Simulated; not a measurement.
# Fe2Yb2Ge2, revPBE: a self-consistent calculation at fixed positions

Program: an electronic-structure code (development build), plane waves with its own PAW datasets. The cell is strained, with displaced atoms. It was generated, and needn't be a real material.

## Input

Lengths are in Å, energies in eV and positions fractional. Keys for the starting density, mixing and convergence are left out.

```yaml
crystal:
  lattice:
    - [0.004227, 3.877975, -0.014393]
    - [5.3215, -1.933245, 0.016646]
    - [-1.220181, 1.957298, -5.258061]
  atoms:
    - { symbol: Fe, position: [0.239392, 0.809883, 0.383368], spin: 4, spin_axis: [-0.16789, 0.66602, -0.7268] }
    - { symbol: Fe, position: [0.809401, 0.227676, 0.590149], spin: 4, spin_axis: [0.22384, 0.16716, 0.96018] }
    - { symbol: Yb, position: [0.395837, 0.646777, 0.809289], spin: 1, spin_axis: [-0.16789, 0.66602, -0.7268] }
    - { symbol: Yb, position: [0.579163, 0.367978, 0.274935], spin: 1, spin_axis: [0.22384, 0.16716, 0.96018] }
    - { symbol: Ge, position: [0.160169, 0.132537, 0.815366] }
    - { symbol: Ge, position: [0.832733, 0.875821, 0.191914] }
kpoints:
  mp_grid: { grid: [5, 4, 4], shift: [0.5, 0.0, 0.0] }
magnetization:
  noncollinear: true
  spin_orbit: false
scf:
  occupations: { method: gaussian, width: 0.078 }
hamiltonian:
  pseudopotentials: { kind: paw }
  xc: revpbe
basis:
  ecutwfc: 420
```

## Result

- Free energy: -45173.4018 eV per cell, -7528.9003 eV per atom (its zero depends on the PAW datasets)
- Energy extrapolated to zero smearing: -45173.3887 eV per cell
- Valence electrons: 108
- k-points at the start of the run: 42
- Spin: spinor wavefunctions
- Total spin moment of the cell: about (0.4, 3.4, 1.8) μB

Electrons near each atom are the smooth valence density's integral over a sphere (radii in Å: Fe 1.40, Yb 1.40, Ge 1.40). The spheres may overlap, only waves up to 11 Å⁻¹ are summed, and the values aren't ionic charges. The spin moments are the program's own, under a smooth weight round each atom that overlaps its neighbours', so an atom can show some of a neighbour's spin and they needn't add up to the total.

| Atom | Electrons | Spin moment (x, y, z), μB |
|---|---|---|
| Fe 1 | 15.85 | 0.19, 1.59, 0.81 |
| Fe 2 | 15.71 | 0.20, 1.67, 0.87 |
| Yb 3 | 22.17 | 0.01, 0.07, 0.04 |
| Yb 4 | 22.19 | 0.02, 0.15, 0.08 |
| Ge 5 | 13.17 | 0.00, -0.01, -0.01 |
| Ge 6 | 13.44 | 0.00, 0.00, 0.00 |

Long-wave Fourier components of the smooth valence density, as its integral over the cell times exp(-iG·r), in electrons:

| h k l | d, Å | Re | Im |
|---|---|---|---|
| 0 0 1 | 5.249 | -9.04 | -3.27 |
| 0 1 0 | 5.183 | -2.54 | -0.05 |
| 0 1 -1 | 4.198 | -3.70 | 10.1 |
| 1 -1 1 | 3.524 | -11.8 | 5.72 |
| 1 0 0 | 3.517 | -13.7 | -2.98 |
| 1 0 1 | 3.361 | 17.3 | -1.63 |
| 1 -1 0 | 3.340 | 2.52 | 2.28 |
| 0 1 1 | 3.327 | 0.75 | 7.62 |
| 1 -1 2 | 2.635 | -14.6 | 4.43 |
| 0 0 2 | 2.624 | -32.6 | 16.3 |
| 1 0 -1 | 2.619 | -20.0 | -8.96 |
| 1 1 0 | 2.612 | 44.1 | -4.65 |
| 1 -2 1 | 2.609 | 40.5 | 0.97 |
| 0 1 -2 | 2.592 | 23.1 | 4.71 |

This state isn't known to be the ground state.
